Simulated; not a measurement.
# FCs2Cl6C, HSE06: a self-consistent calculation at fixed positions

Program: an electronic-structure code (development build), plane waves with its own PAW datasets. The cell is a crystal's, with a point defect. It was generated, and needn't be a real material.

## Input

Lengths are in Å, energies in eV and positions fractional. Keys for the starting density, mixing and convergence are left out.

```yaml
crystal:
  lattice:
    - [-0.002452, 4.828046, 4.782568]
    - [4.823452, -0.073219, 4.853335]
    - [4.803112, 4.878474, -0.052879]
  atoms:
    - { symbol: F, position: [0.002493, 0.993255, 0.990259] }
    - { symbol: Cs, position: [0.26545, 0.245007, 0.244217] }
    - { symbol: Cs, position: [0.734207, 0.767651, 0.748932] }
    - { symbol: Cl, position: [0.778471, 0.22847, 0.226986] }
    - { symbol: Cl, position: [0.242032, 0.762358, 0.241042] }
    - { symbol: Cl, position: [0.228315, 0.782438, 0.747932] }
    - { symbol: Cl, position: [0.772511, 0.221649, 0.754424] }
    - { symbol: Cl, position: [0.218973, 0.245035, 0.78059] }
    - { symbol: Cl, position: [0.76984, 0.771003, 0.228666] }
    - { symbol: C, position: [0.513008, 0.648888, 0.429999] }
kpoints:
  mp_grid: { grid: [2, 2, 2], shift: [0, 0, 0] }
magnetization:
  spin_polarized: false
scf:
  occupations: { method: fermi_dirac, width: 0.0249 }
hamiltonian:
  pseudopotentials: { kind: paw }
  xc: hse06
basis:
  ecutwfc: 420
```

## Result

The hybrid ran on the mesh above. Its free energy and density were then corrected to a 3×3×3 mesh, by adding the change that a PBE run showed between the two meshes.

- Free energy: -18888.0173 eV per cell, -1888.8017 eV per atom (its zero depends on the PAW datasets)
- Valence electrons: 71
- k-points at the start of the run: 8
- Spin: not polarised

Electrons near each atom are the smooth valence density's integral over a sphere (radii in Å: F 0.96, Cs 1.40, Cl 1.28, C 1.06). The spheres may overlap, only waves up to 11 Å⁻¹ are summed, and the values aren't ionic charges.

| Atom | Electrons |
|---|---|
| F 1 | 6.61 |
| Cs 2 | 6.72 |
| Cs 3 | 6.72 |
| Cl 4 | 6.07 |
| Cl 5 | 6.08 |
| Cl 6 | 6.07 |
| Cl 7 | 6.07 |
| Cl 8 | 6.05 |
| Cl 9 | 6.23 |
| C 10 | 3.09 |

Long-wave Fourier components of the smooth valence density, as its integral over the cell times exp(-iG·r), in electrons:

| h k l | d, Å | Re | Im |
|---|---|---|---|
| 0 1 0 | 5.662 | 9.75 | 2.48 |
| 0 0 1 | 5.630 | 6.78 | -0.81 |
| 1 0 0 | 5.554 | 6.67 | 0.09 |
| 1 1 1 | 5.550 | 5.72 | 2.04 |
| 1 0 1 | 4.889 | 8.39 | 2.10 |
| 1 1 0 | 4.843 | 7.68 | -2.38 |
| 0 1 1 | 4.814 | 8.41 | -1.22 |
| 0 1 -1 | 3.485 | 5.93 | -4.00 |
| 1 -1 0 | 3.438 | 7.02 | 3.16 |
| 1 1 2 | 3.422 | 7.25 | -1.16 |
| 1 2 1 | 3.421 | 5.57 | -0.66 |
| 1 0 -1 | 3.408 | 7.55 | -1.94 |
| 2 1 1 | 3.398 | 6.91 | -0.87 |
| 1 -1 1 | 2.967 | 4.34 | -1.63 |

This state isn't known to be the ground state.
